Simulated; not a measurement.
# K2Au2S2, a composed functional: a self-consistent calculation at fixed positions

Program: an electronic-structure code (development build), plane waves with its own PAW datasets. The cell is strained, with displaced atoms. It was generated, and needn't be a real material.

## Input

Lengths are in Å, energies in eV and positions fractional. Keys for the starting density, mixing and convergence are left out.

```yaml
crystal:
  lattice:
    - [3.13997, 3.965342, -0.001711]
    - [3.188719, -4.00449, -0.030579]
    - [0.033397, -0.023976, -6.754527]
  atoms:
    - { symbol: K, position: [0.369196, 0.652539, 0.756671] }
    - { symbol: K, position: [0.653425, 0.389657, 0.263148] }
    - { symbol: Au, position: [0.998267, 0.992369, 0.010886] }
    - { symbol: Au, position: [0.975943, 0.979206, 0.491405] }
    - { symbol: S, position: [0.79065, 0.223166, 0.747639] }
    - { symbol: S, position: [0.221788, 0.778701, 0.235194] }
kpoints:
  mp_grid: { grid: [4, 4, 3], shift: [0.0, 0.0, 0.0] }
magnetization:
  spin_polarized: false
scf:
  occupations: { method: fermi_dirac }
  lower_state_search: "off"
hamiltonian:
  pseudopotentials: { kind: paw }
  xc: { exchange: { pbe: 0.64, slater: 0.36 }, correlation: lda }
basis:
  ecutwfc: 420
```

## Result

- Free energy: -31091.7013 eV per cell, -5181.9502 eV per atom (its zero depends on the PAW datasets)
- Energy extrapolated to zero smearing: -31091.7013 eV per cell
- Valence electrons: 68
- k-points at the start of the run: 26
- Spin: not polarised

Electrons near each atom are the smooth valence density's integral over a sphere (radii in Å: K 1.40, Au 1.40, S 1.32). The spheres may overlap, only waves up to 11 Å⁻¹ are summed, and the values aren't ionic charges.

| Atom | Electrons |
|---|---|
| K 1 | 7.83 |
| K 2 | 7.84 |
| Au 3 | 17.88 |
| Au 4 | 17.80 |
| S 5 | 5.29 |
| S 6 | 5.38 |

Long-wave Fourier components of the smooth valence density, as the integral over the cell of the density times exp(-iG·r), in electrons:

| h k l | d, Å | Re | Im |
|---|---|---|---|
| 0 0 1 | 6.754 | 0.08 | -2.04 |
| 0 1 0 | 4.986 | 23.7 | 4.04 |
| 1 0 0 | 4.926 | 24.6 | 3.08 |
| 0 1 1 | 4.035 | -0.95 | -0.82 |
| 0 1 -1 | 3.988 | 1.75 | 0.36 |
| 1 0 1 | 3.987 | 2.62 | -5.17 |
| 1 -1 0 | 3.985 | 19.5 | -0.11 |
| 1 0 -1 | 3.974 | -2.02 | -0.89 |
| 1 -1 -1 | 3.443 | 13.2 | 2.04 |
| 1 -1 1 | 3.421 | -13.7 | -2.38 |
| 0 0 2 | 3.377 | 8.10 | 0.32 |
| 1 1 0 | 3.164 | 39.7 | 1.78 |
| 1 1 1 | 2.876 | 0.18 | -3.58 |
| 1 1 -1 | 2.854 | 0.61 | -1.14 |

This state isn't known to be the ground state.
